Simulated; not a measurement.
# Mo10Rh30, a composed functional: a self-consistent calculation at fixed positions

Program: an electronic-structure code (development build), plane waves with its own PAW datasets. The cell is a slab in vacuum. It was generated, and needn't be a real material.

## Input

Lengths are in Å, energies in eV and positions fractional. Keys for the starting density, mixing and convergence are left out.

```yaml
crystal:
  lattice:
    - [5.449673, 0.0, 0.0]
    - [2.707606, 6.432689, 0.0]
    - [0.0, 0.0, 31.86947931]
  atoms:
    - { symbol: Mo, position: [0.52164, 0.951723, 0.33471141] }
    - { symbol: Mo, position: [0.737945, 0.496195, 0.43473679] }
    - { symbol: Mo, position: [0.980026, 0.036194, 0.53190986] }
    - { symbol: Mo, position: [0.209398, 0.578596, 0.63310106] }
    - { symbol: Mo, position: [0.439455, 0.1222, 0.73238678] }
    - { symbol: Mo, position: [0.815403, 0.35479, 0.31657904] }
    - { symbol: Mo, position: [0.046548, 0.904559, 0.41577181] }
    - { symbol: Mo, position: [0.275017, 0.441872, 0.51516466] }
    - { symbol: Mo, position: [0.50641, 0.993859, 0.61628969] }
    - { symbol: Mo, position: [0.727963, 0.526477, 0.71673571] }
    - { symbol: Rh, position: [0.911563, 0.680031, 0.28477749] }
    - { symbol: Rh, position: [0.139438, 0.223675, 0.38231606] }
    - { symbol: Rh, position: [0.37147, 0.766562, 0.48289836] }
    - { symbol: Rh, position: [0.596779, 0.302863, 0.5824842] }
    - { symbol: Rh, position: [0.820301, 0.854933, 0.68249461] }
    - { symbol: Rh, position: [0.323369, 0.36132, 0.31650657] }
    - { symbol: Rh, position: [0.542869, 0.904804, 0.41610738] }
    - { symbol: Rh, position: [0.776746, 0.441501, 0.51636277] }
    - { symbol: Rh, position: [0.007358, 0.985122, 0.6168017] }
    - { symbol: Rh, position: [0.235212, 0.525295, 0.7171658] }
    - { symbol: Rh, position: [0.407284, 0.680629, 0.28231825] }
    - { symbol: Rh, position: [0.635243, 0.223321, 0.3823326] }
    - { symbol: Rh, position: [0.873357, 0.755241, 0.48347969] }
    - { symbol: Rh, position: [0.095271, 0.307524, 0.58232823] }
    - { symbol: Rh, position: [0.323025, 0.851019, 0.68252139] }
    - { symbol: Rh, position: [0.207679, 0.086959, 0.26671286] }
    - { symbol: Rh, position: [0.436905, 0.631782, 0.36585049] }
    - { symbol: Rh, position: [0.66074, 0.177361, 0.46678568] }
    - { symbol: Rh, position: [0.886462, 0.721667, 0.56588787] }
    - { symbol: Rh, position: [0.119579, 0.263925, 0.66549498] }
    - { symbol: Rh, position: [0.035498, 0.946336, 0.33288706] }
    - { symbol: Rh, position: [0.246369, 0.493967, 0.43193805] }
    - { symbol: Rh, position: [0.476887, 0.035644, 0.53439116] }
    - { symbol: Rh, position: [0.704194, 0.575801, 0.63409831] }
    - { symbol: Rh, position: [0.941159, 0.124, 0.73328714] }
    - { symbol: Rh, position: [0.69933, 0.096872, 0.26690743] }
    - { symbol: Rh, position: [0.933858, 0.636526, 0.36321165] }
    - { symbol: Rh, position: [0.161361, 0.172665, 0.46651156] }
    - { symbol: Rh, position: [0.382924, 0.723433, 0.56427778] }
    - { symbol: Rh, position: [0.613524, 0.258226, 0.66685693] }
kpoints:
  mp_grid: { grid: [4, 3, 1], shift: [0.5, 0.5, 0.0] }
magnetization:
  spin_polarized: false
scf:
  occupations: { method: fermi_dirac, width: 0.0551 }
  lower_state_search: "off"
hamiltonian:
  pseudopotentials: { kind: paw }
  xc: { exchange: r2scan, correlation: pbesol }
efield:
  axis: 3
  dipole_correction: true
basis:
  ecutwfc: 500
```

## Result

- Free energy: -242439.6156 eV per cell, -6060.9904 eV per atom (its zero depends on the PAW datasets)
- Energy extrapolated to zero smearing: -242439.4075 eV per cell
- Valence electrons: 650
- k-points at the start of the run: 6
- Spin: not polarised

Electrons near each atom are the smooth valence density's integral over a sphere (radii in Å: Mo 1.40, Rh 1.40). The spheres may overlap, only waves up to 11 Å⁻¹ are summed, and the values aren't ionic charges.

| Atom | Electrons |
|---|---|
| Mo 1 | 12.77 |
| Mo 2 | 12.74 |
| Mo 3 | 12.79 |
| Mo 4 | 12.73 |
| Mo 5 | 12.46 |
| Mo 6 | 12.68 |
| Mo 7 | 12.72 |
| Mo 8 | 12.76 |
| Mo 9 | 12.78 |
| Mo 10 | 12.47 |
| Rh 11 | 16.29 |
| Rh 12 | 16.57 |
| Rh 13 | 16.60 |
| Rh 14 | 16.56 |
| Rh 15 | 16.49 |
| Rh 16 | 16.49 |
| Rh 17 | 16.58 |
| Rh 18 | 16.62 |
| Rh 19 | 16.57 |
| Rh 20 | 16.31 |
| Rh 21 | 16.24 |
| Rh 22 | 16.59 |
| Rh 23 | 16.57 |
| Rh 24 | 16.57 |
| Rh 25 | 16.49 |
| Rh 26 | 16.20 |
| Rh 27 | 16.59 |
| Rh 28 | 16.58 |
| Rh 29 | 16.56 |
| Rh 30 | 16.56 |
| Rh 31 | 16.59 |
| Rh 32 | 16.56 |
| Rh 33 | 16.62 |
| Rh 34 | 16.53 |
| Rh 35 | 16.23 |
| Rh 36 | 16.20 |
| Rh 37 | 16.58 |
| Rh 38 | 16.58 |
| Rh 39 | 16.56 |
| Rh 40 | 16.60 |

Long-wave Fourier components of the smooth valence density, as its integral over the cell times exp(-iG·r), in electrons:

| h k l | d, Å | Re | Im |
|---|---|---|---|
| 0 0 1 | 31.869 | -413 | -4.39 |
| 0 0 2 | 15.935 | -0.22 | 0.94 |
| 0 0 3 | 10.623 | 136 | 4.39 |
| 0 0 4 | 7.967 | 0.56 | -2.53 |
| 0 1 0 | 6.433 | 14.6 | -11.8 |
| 0 0 5 | 6.374 | -82.5 | -1.92 |
| 0 1 1 | 6.306 | 12.2 | -6.04 |
| 0 1 -1 | 6.306 | -13.4 | 7.84 |
| 0 1 2 | 5.965 | -16.4 | 8.83 |
| 0 1 -2 | 5.965 | -9.73 | 11.3 |
| 0 1 3 | 5.503 | -13.1 | 7.87 |
| 0 1 -3 | 5.503 | 10.5 | -9.12 |
| 0 0 6 | 5.312 | 5.72 | -1.03 |
| 1 0 0 | 5.023 | -1.33 | -5.06 |

This state isn't known to be the ground state.
